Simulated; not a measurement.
# Rb8Sn4Sb8, a composed functional: a self-consistent calculation at fixed positions

Program: an electronic-structure code (development build), plane waves with its own PAW datasets. The cell is disordered. It was generated, and needn't be a real material.

## Input

Lengths are in Å, energies in eV and positions fractional. Keys for the starting density, mixing and convergence are left out.

```yaml
crystal:
  lattice:
    - [9.405029, 1.461644, 2.121652]
    - [-1.551129, 10.288836, -0.870861]
    - [-0.616228, -0.344498, 8.127856]
  atoms:
    - { symbol: Rb, position: [0.54479, 0.722052, 0.622741] }
    - { symbol: Rb, position: [0.022211, 0.081507, 0.8372] }
    - { symbol: Rb, position: [0.514107, 0.095315, 0.586256] }
    - { symbol: Rb, position: [0.934655, 0.483809, 0.7957] }
    - { symbol: Rb, position: [0.566416, 0.961242, 0.034846] }
    - { symbol: Rb, position: [0.595711, 0.526605, 0.164136] }
    - { symbol: Rb, position: [0.868741, 0.27379, 0.266732] }
    - { symbol: Rb, position: [0.216561, 0.447459, 0.38402] }
    - { symbol: Sn, position: [0.396519, 0.257947, 0.03807] }
    - { symbol: Sn, position: [0.636425, 0.406624, 0.602637] }
    - { symbol: Sn, position: [0.865502, 0.002383, 0.476037] }
    - { symbol: Sn, position: [0.882657, 0.791694, 0.688233] }
    - { symbol: Sb, position: [0.701393, 0.244939, 0.904727] }
    - { symbol: Sb, position: [0.863552, 0.604314, 0.393043] }
    - { symbol: Sb, position: [0.111279, 0.714057, 0.207471] }
    - { symbol: Sb, position: [0.196525, 0.084024, 0.426568] }
    - { symbol: Sb, position: [0.257421, 0.326274, 0.754603] }
    - { symbol: Sb, position: [0.351413, 0.833511, 0.347556] }
    - { symbol: Sb, position: [0.332738, 0.590596, 0.943148] }
    - { symbol: Sb, position: [0.128863, 0.767517, 0.855659] }
kpoints:
  mp_grid: { grid: [2, 2, 3], shift: [0.5, 0.0, 0.0] }
magnetization:
  spin_polarized: false
scf:
  occupations: { method: fermi_dirac }
  lower_state_search: "off"
hamiltonian:
  pseudopotentials: { kind: paw }
  xc: { exchange: r2scan, correlation: pbe }
basis:
  ecutwfc: 500
```

## Result

- Free energy: -102364.6495 eV per cell, -5118.2325 eV per atom (its zero depends on the PAW datasets)
- Energy extrapolated to zero smearing: -102364.4862 eV per cell
- Valence electrons: 248
- k-points at the start of the run: 6
- Spin: not polarised

Electrons near each atom are the smooth valence density's integral over a sphere (radii in Å: Rb 1.40, Sn 1.40, Sb 1.40). The spheres may overlap, only waves up to 11 Å⁻¹ are summed, and the values aren't ionic charges.

| Atom | Electrons |
|---|---|
| Rb 1 | 7.51 |
| Rb 2 | 7.51 |
| Rb 3 | 7.51 |
| Rb 4 | 7.51 |
| Rb 5 | 7.48 |
| Rb 6 | 7.50 |
| Rb 7 | 7.50 |
| Rb 8 | 7.49 |
| Sn 9 | 12.11 |
| Sn 10 | 12.08 |
| Sn 11 | 12.07 |
| Sn 12 | 12.18 |
| Sb 13 | 13.10 |
| Sb 14 | 13.09 |
| Sb 15 | 12.98 |
| Sb 16 | 12.95 |
| Sb 17 | 13.03 |
| Sb 18 | 13.05 |
| Sb 19 | 12.97 |
| Sb 20 | 13.06 |

Long-wave Fourier components of the smooth valence density, as its integral over the cell times exp(-iG·r), in electrons:

| h k l | d, Å | Re | Im |
|---|---|---|---|
| 0 1 0 | 10.374 | -11.4 | 5.74 |
| 1 0 0 | 9.659 | 6.19 | -14.6 |
| 0 0 1 | 8.029 | -10.7 | 15.0 |
| 1 1 0 | 7.076 | 18.8 | 22.2 |
| 1 -1 0 | 7.062 | -4.22 | -26.5 |
| 0 1 -1 | 6.727 | -30.3 | -6.10 |
| 1 0 1 | 6.637 | -27.4 | -17.3 |
| 0 1 1 | 6.029 | -2.19 | -13.2 |
| 1 -1 1 | 5.840 | -23.5 | 28.9 |
| 1 0 -1 | 5.797 | -4.94 | -18.3 |
| 1 1 1 | 5.372 | -2.88 | 28.7 |
| 1 1 -1 | 5.248 | 41.7 | 28.1 |
| 0 2 0 | 5.187 | -22.6 | -5.28 |
| 1 -1 -1 | 4.891 | -18.8 | -11.6 |

This state isn't known to be the ground state.
